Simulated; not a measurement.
# Sb12Rh4, r2SCAN: a self-consistent calculation at fixed positions

Program: an electronic-structure code (development build), plane waves with its own PAW datasets. The cell is a known structure type with other elements put in, then strained and with its atoms displaced. It was generated, and needn't be a real material.

## Input

Lengths are in Å, energies in eV and positions fractional. Keys for the starting density, mixing and convergence are left out.

```yaml
crystal:
  lattice:
    - [-4.653867, 4.244943, 4.367132]
    - [4.546102, -4.463508, 4.477932]
    - [4.669129, 4.478771, -4.585697]
  atoms:
    - { symbol: Sb, position: [0.503015, 0.166983, 0.349339] }
    - { symbol: Sb, position: [0.788135, 0.149187, 0.639679] }
    - { symbol: Sb, position: [0.528896, 0.869771, 0.651447] }
    - { symbol: Sb, position: [0.191709, 0.823886, 0.343234] }
    - { symbol: Sb, position: [0.373198, 0.50615, 0.146875] }
    - { symbol: Sb, position: [0.667815, 0.809274, 0.167387] }
    - { symbol: Sb, position: [0.605513, 0.505159, 0.862227] }
    - { symbol: Sb, position: [0.38318, 0.242253, 0.861511] }
    - { symbol: Sb, position: [0.12415, 0.374486, 0.497279] }
    - { symbol: Sb, position: [0.118741, 0.624108, 0.75523] }
    - { symbol: Sb, position: [0.84636, 0.633772, 0.498861] }
    - { symbol: Sb, position: [0.850632, 0.354203, 0.206374] }
    - { symbol: Rh, position: [0.488231, 0.471548, 0.507656] }
    - { symbol: Rh, position: [0.016639, 0.009506, 0.507466] }
    - { symbol: Rh, position: [0.521761, 0.02326, 0.014679] }
    - { symbol: Rh, position: [0.004925, 0.521407, 0.011732] }
kpoints:
  mp_grid: { grid: [3, 3, 3], shift: [0.5, 0.5, 0.0] }
magnetization:
  spin_polarized: false
scf:
  occupations: { method: fermi_dirac }
  lower_state_search: "off"
hamiltonian:
  pseudopotentials: { kind: paw }
  xc: r2scan
basis:
  ecutwfc: 500
```

## Result

- Free energy: -103642.2631 eV per cell, -6477.6414 eV per atom (its zero depends on the PAW datasets)
- Energy extrapolated to zero smearing: -103642.2065 eV per cell
- Valence electrons: 248
- k-points at the start of the run: 14
- Spin: not polarised

Electrons near each atom are the smooth valence density's integral over a sphere (radii in Å: Sb 1.40, Rh 1.40). The spheres may overlap, only waves up to 11 Å⁻¹ are summed, and the values aren't ionic charges.

| Atom | Electrons |
|---|---|
| Sb 1 | 13.45 |
| Sb 2 | 13.46 |
| Sb 3 | 13.40 |
| Sb 4 | 13.44 |
| Sb 5 | 13.39 |
| Sb 6 | 13.52 |
| Sb 7 | 13.84 |
| Sb 8 | 13.83 |
| Sb 9 | 13.70 |
| Sb 10 | 13.67 |
| Sb 11 | 13.54 |
| Sb 12 | 13.66 |
| Rh 13 | 16.65 |
| Rh 14 | 16.58 |
| Rh 15 | 16.57 |
| Rh 16 | 16.56 |

Long-wave Fourier components of the smooth valence density, as the integral over the cell of the density times exp(-iG·r), in electrons:

| h k l | d, Å | Re | Im |
|---|---|---|---|
| 1 0 -1 | 6.454 | -25.7 | 3.58 |
| 0 1 -1 | 6.365 | -17.8 | 1.92 |
| 0 0 1 | 6.339 | -21.6 | -3.51 |
| 1 -1 0 | 6.324 | -18.2 | -2.26 |
| 0 1 0 | 6.302 | -26.4 | -5.09 |
| 1 0 0 | 6.056 | -19.2 | 6.34 |
| 1 -1 -1 | 4.607 | -23.2 | -5.15 |
| 1 1 -1 | 4.418 | -26.4 | 4.59 |
| 1 -1 1 | 4.358 | -28.6 | 2.59 |
| 1 0 -2 | 3.766 | -14.2 | 4.40 |
| 1 1 -2 | 3.717 | -11.2 | -4.27 |
| 1 -2 0 | 3.699 | -12.3 | 5.85 |
| 2 -1 -1 | 3.692 | -17.1 | 1.19 |
| 0 1 -2 | 3.677 | -18.3 | -3.46 |

This state isn't known to be the ground state.
